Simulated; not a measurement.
# LuMn6Ge6, PBE: a self-consistent calculation at fixed positions

Program: an electronic-structure code (development build), plane waves with its own PAW datasets. The cell is a slab in vacuum. It was generated, and needn't be a real material.

## Input

Lengths are in Å, energies in eV and positions fractional. Keys for the starting density, mixing and convergence are left out.

```yaml
crystal:
  lattice:
    - [9.641951, 0.0, 0.0]
    - [-1.626129, 4.981018, 0.0]
    - [0.0, 0.0, 16.578876]
  atoms:
    - { symbol: Lu, position: [0.881243, 0.191531, 0.117488] }
    - { symbol: Mn, position: [0.186154, 0.098721, 0.057875], spin: 4.5 }
    - { symbol: Mn, position: [0.185961, 0.595729, 0.060111], spin: -4.5 }
    - { symbol: Mn, position: [0.066681, 0.756221, 0.18449], spin: 4.5 }
    - { symbol: Mn, position: [0.693378, 0.583524, 0.060835], spin: -4.5 }
    - { symbol: Mn, position: [0.580355, 0.781826, 0.180155], spin: 4.5 }
    - { symbol: Mn, position: [0.568354, 0.261881, 0.178104], spin: -4.5 }
    - { symbol: Ge, position: [0.3452, 0.930744, 0.161924] }
    - { symbol: Ge, position: [0.418671, 0.458224, 0.077112] }
    - { symbol: Ge, position: [0.966422, 0.73799, 0.038119] }
    - { symbol: Ge, position: [0.810446, 0.634703, 0.201813] }
    - { symbol: Ge, position: [0.133478, 0.308971, 0.199802] }
    - { symbol: Ge, position: [0.619133, 0.066364, 0.037917] }
kpoints:
  mp_grid: { grid: [2, 4, 1], shift: [0.0, 0.5, 0.0] }
magnetization:
  spin_polarized: true
scf:
  occupations: { method: gaussian, width: 0.1032 }
hamiltonian:
  pseudopotentials: { kind: paw }
  xc: pbe
basis:
  ecutwfc: 420
```

## Result

- Free energy: -63889.5932 eV per cell, -4914.5841 eV per atom (its zero depends on the PAW datasets)
- Energy extrapolated to zero smearing: -63889.5686 eV per cell
- Valence electrons: 199
- k-points at the start of the run: 4
- Spin: collinear
- Total spin moment of the cell: about 0.3 μB

Electrons near each atom are the smooth valence density's integral over a sphere (radii in Å: Lu 1.40, Mn 1.40, Ge 1.40). The spheres may overlap, only waves up to 11 Å⁻¹ are summed, and the values aren't ionic charges. The spin moments are the program's own, from other spheres that don't overlap.

| Atom | Electrons | Spin moment, μB |
|---|---|---|
| Lu 1 | 22.94 | 0.00 |
| Mn 2 | 14.43 | 3.12 |
| Mn 3 | 14.40 | -3.20 |
| Mn 4 | 14.40 | 3.05 |
| Mn 5 | 14.40 | -3.12 |
| Mn 6 | 14.33 | 3.34 |
| Mn 7 | 14.51 | -2.89 |
| Ge 8 | 13.06 | 0.03 |
| Ge 9 | 13.03 | -0.01 |
| Ge 10 | 13.11 | 0.00 |
| Ge 11 | 13.08 | -0.01 |
| Ge 12 | 12.82 | -0.11 |
| Ge 13 | 12.82 | 0.10 |

Long-wave Fourier components of the smooth valence density, as its integral over the cell times exp(-iG·r), in electrons:

| h k l | d, Å | Re | Im |
|---|---|---|---|
| 0 0 1 | 16.579 | 133 | -124 |
| 1 0 0 | 9.166 | 9.19 | 7.06 |
| 0 0 2 | 8.289 | 9.38 | -135 |
| 1 0 1 | 8.022 | 11.3 | -1.40 |
| 1 0 -1 | 8.022 | 0.72 | 8.56 |
| 1 0 2 | 6.148 | 6.22 | -6.87 |
| 1 0 -2 | 6.148 | -2.64 | 1.60 |
| 0 0 3 | 5.526 | -46.3 | -57.7 |
| 1 -1 0 | 5.089 | -0.80 | -11.3 |
| 0 1 0 | 4.981 | -4.50 | 5.85 |
| 1 -1 1 | 4.865 | -6.07 | -4.02 |
| 1 -1 -1 | 4.865 | 6.21 | -7.91 |
| 0 1 1 | 4.770 | 0.81 | 4.79 |
| 0 1 -1 | 4.770 | -5.51 | -0.78 |

This state isn't known to be the ground state.
